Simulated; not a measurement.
# GaP, a composed functional: a self-consistent calculation at fixed positions

Program: an electronic-structure code (development build), plane waves with its own PAW datasets. The cell is disordered. It was generated, and needn't be a real material.

## Input

Lengths are in Å, energies in eV and positions fractional. Keys for the starting density, mixing and convergence are left out.

```yaml
crystal:
  lattice:
    - [3.86365, -0.419196, -0.24722]
    - [-0.513936, 3.529061, 0.122328]
    - [0.187785, -0.251488, 3.240069]
  atoms:
    - { symbol: Ga, position: [0.643251, 0.785889, 0.302507] }
    - { symbol: P, position: [0.227911, 0.165311, 0.808135] }
kpoints:
  mp_grid: { grid: [5, 5, 6], shift: [0.0, 0.5, 0.5] }
magnetization:
  spin_polarized: false
scf:
  occupations: { method: gaussian, width: 0.2265 }
  lower_state_search: "off"
hamiltonian:
  pseudopotentials: { kind: paw }
  xc: { exchange: r2scan, correlation: pbe }
basis:
  ecutwfc: 500
```

## Result

- Free energy: -4547.6331 eV per cell, -2273.8165 eV per atom (its zero depends on the PAW datasets)
- Energy extrapolated to zero smearing: -4547.6211 eV per cell
- Valence electrons: 18
- k-points at the start of the run: 75
- Spin: not polarised

Electrons near each atom are the smooth valence density's integral over a sphere (radii in Å: Ga 1.40, P 1.39). The spheres may overlap, only waves up to 11 Å⁻¹ are summed, and the values aren't ionic charges.

| Atom | Electrons |
|---|---|
| Ga 1 | 11.62 |
| P 2 | 4.07 |

Long-wave Fourier components of the smooth valence density, as its integral over the cell times exp(-iG·r), in electrons:

| h k l | d, Å | Re | Im |
|---|---|---|---|
| 1 0 0 | 3.769 | -5.89 | 5.30 |
| 0 1 0 | 3.449 | 3.31 | 7.48 |
| 0 0 1 | 3.251 | -2.30 | -6.93 |
| 1 -1 0 | 2.939 | 7.04 | 6.35 |
| 1 0 -1 | 2.475 | -5.18 | -7.23 |
| 1 0 1 | 2.449 | 8.42 | 2.46 |
| 0 1 -1 | 2.429 | -8.50 | -1.54 |
| 0 1 1 | 2.307 | 7.23 | -3.93 |
| 1 1 0 | 2.275 | -7.35 | -3.65 |
| 1 -1 1 | 2.220 | 4.41 | -5.96 |
| 1 -1 -1 | 2.143 | -6.89 | 2.07 |
| 1 1 -1 | 1.901 | 4.57 | -4.71 |
| 2 0 0 | 1.884 | -1.51 | -6.42 |
| 2 -1 0 | 1.863 | -6.58 | 0.03 |

This state isn't known to be the ground state.
